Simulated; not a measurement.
# Se2O6Pb2, PBE with spin-orbit coupling: a self-consistent calculation at fixed positions

Program: an electronic-structure code (development build), plane waves with its own PAW datasets. The cell is strained, with displaced atoms. It was generated, and needn't be a real material.

## Input

Lengths are in Å, energies in eV and positions fractional. Keys for the starting density, mixing and convergence are left out.

```yaml
crystal:
  lattice:
    - [4.538659, -0.021159, 0.00315]
    - [-0.025682, 5.509683, 0.114707]
    - [-1.862878, 0.140813, 6.231417]
  atoms:
    - { symbol: Se, position: [0.038326, 0.751873, 0.146839] }
    - { symbol: Se, position: [0.900227, 0.244465, 0.83147] }
    - { symbol: O, position: [0.709836, 0.738971, 0.121668] }
    - { symbol: O, position: [0.288729, 0.245576, 0.875053] }
    - { symbol: Pb, position: [0.637716, 0.238333, 0.292588] }
    - { symbol: Pb, position: [0.347125, 0.74499, 0.693302] }
    - { symbol: O, position: [0.227031, 0.537007, 0.327578] }
    - { symbol: O, position: [0.807633, 0.010157, 0.66606] }
    - { symbol: O, position: [0.814798, 0.479531, 0.655375] }
    - { symbol: O, position: [0.224597, 0.979995, 0.348457] }
kpoints:
  mp_grid: { grid: [4, 3, 3], shift: [0.0, 0.0, 0.5] }
magnetization:
  noncollinear: true
  spin_orbit: true
scf:
  occupations: { method: fermi_dirac }
hamiltonian:
  pseudopotentials: { kind: paw_fr }
  xc: pbe
basis:
  ecutwfc: 420
```

## Result

- Free energy: -38225.9598 eV per cell, -3822.5960 eV per atom (its zero depends on the PAW datasets)
- Energy extrapolated to zero smearing: -38225.9598 eV per cell
- Valence electrons: 96
- k-points at the start of the run: 19
- Spin: spinor wavefunctions, with every site's spin moment under 0.01 μB

Electrons near each atom are the smooth valence density's integral over a sphere (radii in Å: Se 1.40, O 0.95, Pb 1.40). The spheres may overlap, only waves up to 11 Å⁻¹ are summed, and the values aren't ionic charges.

| Atom | Electrons |
|---|---|
| Se 1 | 17.66 |
| Se 2 | 17.02 |
| O 3 | 6.11 |
| O 4 | 5.72 |
| Pb 5 | 11.78 |
| Pb 6 | 11.79 |
| O 7 | 5.76 |
| O 8 | 5.75 |
| O 9 | 5.77 |
| O 10 | 5.63 |

Long-wave Fourier components of the smooth valence density, as its integral over the cell times exp(-iG·r), in electrons:

| h k l | d, Å | Re | Im |
|---|---|---|---|
| 0 0 1 | 6.229 | 4.51 | 0.80 |
| 0 1 0 | 5.506 | 1.02 | 0.90 |
| 1 0 0 | 4.349 | 13.5 | 3.04 |
| 0 1 1 | 4.214 | 11.9 | 0.40 |
| 1 0 -1 | 4.168 | 15.3 | 0.94 |
| 0 1 -1 | 4.042 | -12.4 | 0.14 |
| 1 1 0 | 3.418 | 16.2 | 2.73 |
| 1 -1 0 | 3.408 | -15.7 | -1.83 |
| 1 -1 -1 | 3.364 | 32.6 | 0.43 |
| 1 1 -1 | 3.284 | -31.0 | -0.74 |
| 1 0 1 | 3.167 | 4.82 | 4.19 |
| 0 0 2 | 3.114 | -28.8 | -2.31 |
| 1 0 -2 | 2.965 | -11.1 | 1.73 |
| 1 1 1 | 2.773 | 16.1 | 5.69 |

This state isn't known to be the ground state.
